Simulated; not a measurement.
# RbO2Yb, PBE0: a self-consistent calculation at fixed positions

Program: an electronic-structure code (development build), plane waves with its own PAW datasets. The cell matches entry 1528052 of the Crystallography Open Database, at 1.043 times its volume per atom.

## Input

Lengths are in Å, energies in eV and positions fractional. Keys for the starting density, mixing and convergence are left out.

```yaml
crystal:
  lattice:
    - [1.728897, 2.99453, 0.0]
    - [-1.728897, 2.99453, 0.0]
    - [0.0, -1.996353, 6.503217]
  atoms:
    - { symbol: Rb, position: [0.0, 0.0, 0.0] }
    - { symbol: O, position: [0.223, 0.223, 0.669] }
    - { symbol: O, position: [0.777, 0.777, 0.331] }
    - { symbol: Yb, position: [0.5, 0.5, 0.5], spin: 1.0 }
kpoints:
  mp_grid: { grid: [6, 6, 3], shift: [0, 0, 0] }
magnetization:
  spin_polarized: true
scf:
  occupations: { method: fermi_dirac, width: 0.1369 }
hamiltonian:
  pseudopotentials: { kind: paw }
  xc: pbe0
basis:
  ecutwfc: 420
```

## Result

- Free energy: -18201.2040 eV per cell, -4550.3010 eV per atom (its zero depends on the PAW datasets)
- Energy extrapolated to zero smearing: -18201.2040 eV per cell
- Valence electrons: 45
- k-points at the start of the run: 34
- Spin: collinear
- Total spin moment of the cell: about 1.0 μB

Electrons near each atom are the smooth valence density's integral over a sphere (radii in Å: Rb 1.40, O 0.95, Yb 1.40). The spheres may overlap, only waves up to 11 Å⁻¹ are summed, and the values aren't ionic charges. The spin moments are the program's own, from other spheres that don't overlap.

| Atom | Electrons | Spin moment, μB |
|---|---|---|
| Rb 1 | 7.51 | 0.00 |
| O 2 | 5.72 | 0.01 |
| O 3 | 5.72 | 0.01 |
| Yb 4 | 22.04 | 0.98 |

Long-wave Fourier components of the smooth valence density, as the integral over the cell of the density times exp(-iG·r), in electrons:

| h k l | d, Å | Re | Im |
|---|---|---|---|
| 0 0 1 | 6.503 | -19.9 | 0.00 |
| 0 0 2 | 3.252 | 16.4 | 0.00 |
| 0 1 0 | 2.960 | -10.4 | 0.00 |
| 1 0 0 | 2.960 | -10.4 | 0.00 |
| 1 1 -1 | 2.960 | -10.4 | 0.00 |
| 0 1 -1 | 2.863 | 11.3 | 0.00 |
| 1 0 -1 | 2.863 | 11.3 | 0.00 |
| 1 1 0 | 2.863 | 11.3 | 0.00 |
| 0 1 1 | 2.552 | 24.3 | 0.00 |
| 1 0 1 | 2.552 | 24.3 | 0.00 |
| 1 1 -2 | 2.552 | 24.3 | 0.00 |
| 1 1 1 | 2.376 | -5.39 | 0.00 |
| 0 1 -2 | 2.376 | -5.39 | 0.00 |
| 1 0 -2 | 2.376 | -5.39 | 0.00 |

This state isn't known to be the ground state.
